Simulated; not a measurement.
# O2FeNa, a composed functional: a self-consistent calculation at fixed positions

Program: an electronic-structure code (development build), plane waves with its own PAW datasets. The cell is a known structure type with other elements put in, at an estimated volume. It was generated, and needn't be a real material.

## Input

Lengths are in Å, energies in eV and positions fractional. Keys for the starting density, mixing and convergence are left out.

```yaml
crystal:
  lattice:
    - [0.0, 2.84102987, 0.0]
    - [2.64732266, -1.42051494, 0.0]
    - [-0.70264805, 1.42051494, -5.20126941]
  atoms:
    - { symbol: O, position: [0.278, 0.761, 0.205] }
    - { symbol: O, position: [0.722, 0.239, 0.795] }
    - { symbol: Fe, position: [0.0, 0.0, 0.0] }
    - { symbol: Na, position: [0.5, 0.5, 0.5] }
kpoints:
  mp_grid: { grid: [7, 7, 4], shift: [0.0, 0.0, 0.0] }
magnetization:
  spin_polarized: false
scf:
  occupations: { method: fermi_dirac, width: 0.029 }
  lower_state_search: "off"
hamiltonian:
  pseudopotentials: { kind: paw }
  xc: { exchange: r2scan, correlation: pbesol }
basis:
  ecutwfc: 500
```

## Result

- Free energy: -7120.9209 eV per cell, -1780.2302 eV per atom (its zero depends on the PAW datasets)
- Energy extrapolated to zero smearing: -7120.9065 eV per cell
- Valence electrons: 37
- k-points at the start of the run: 99
- Spin: not polarised

Electrons near each atom are the smooth valence density's integral over a sphere (radii in Å: O 0.95, Fe 1.40, Na 1.40). The spheres may overlap, only waves up to 11 Å⁻¹ are summed, and the values aren't ionic charges.

| Atom | Electrons |
|---|---|
| O 1 | 5.74 |
| O 2 | 5.74 |
| Fe 3 | 16.34 |
| Na 4 | 8.64 |

Long-wave Fourier components of the smooth valence density, as the integral over the cell of the density times exp(-iG·r), in electrons:

| h k l | d, Å | Re | Im |
|---|---|---|---|
| 0 0 1 | 5.201 | 9.14 | 0.00 |
| 0 1 0 | 2.623 | 4.71 | 0.00 |
| 0 0 2 | 2.601 | 9.72 | 0.00 |
| 0 1 -1 | 2.480 | 8.85 | 0.00 |
| 1 0 0 | 2.465 | 2.55 | 0.00 |
| 1 -1 1 | 2.465 | 2.55 | 0.00 |
| 1 0 1 | 2.395 | 8.33 | 0.00 |
| 1 -1 0 | 2.395 | 8.33 | 0.00 |
| 0 1 1 | 2.226 | 21.8 | 0.00 |
| 1 0 -1 | 2.091 | 20.1 | 0.00 |
| 1 -1 2 | 2.091 | 20.1 | 0.00 |
| 0 1 -2 | 1.985 | -0.46 | 0.00 |
| 1 -1 -1 | 1.968 | 0.82 | 0.00 |
| 1 0 2 | 1.968 | 0.82 | 0.00 |

This state isn't known to be the ground state. Spin polarisation was switched off, and a magnetic state may lie much lower.
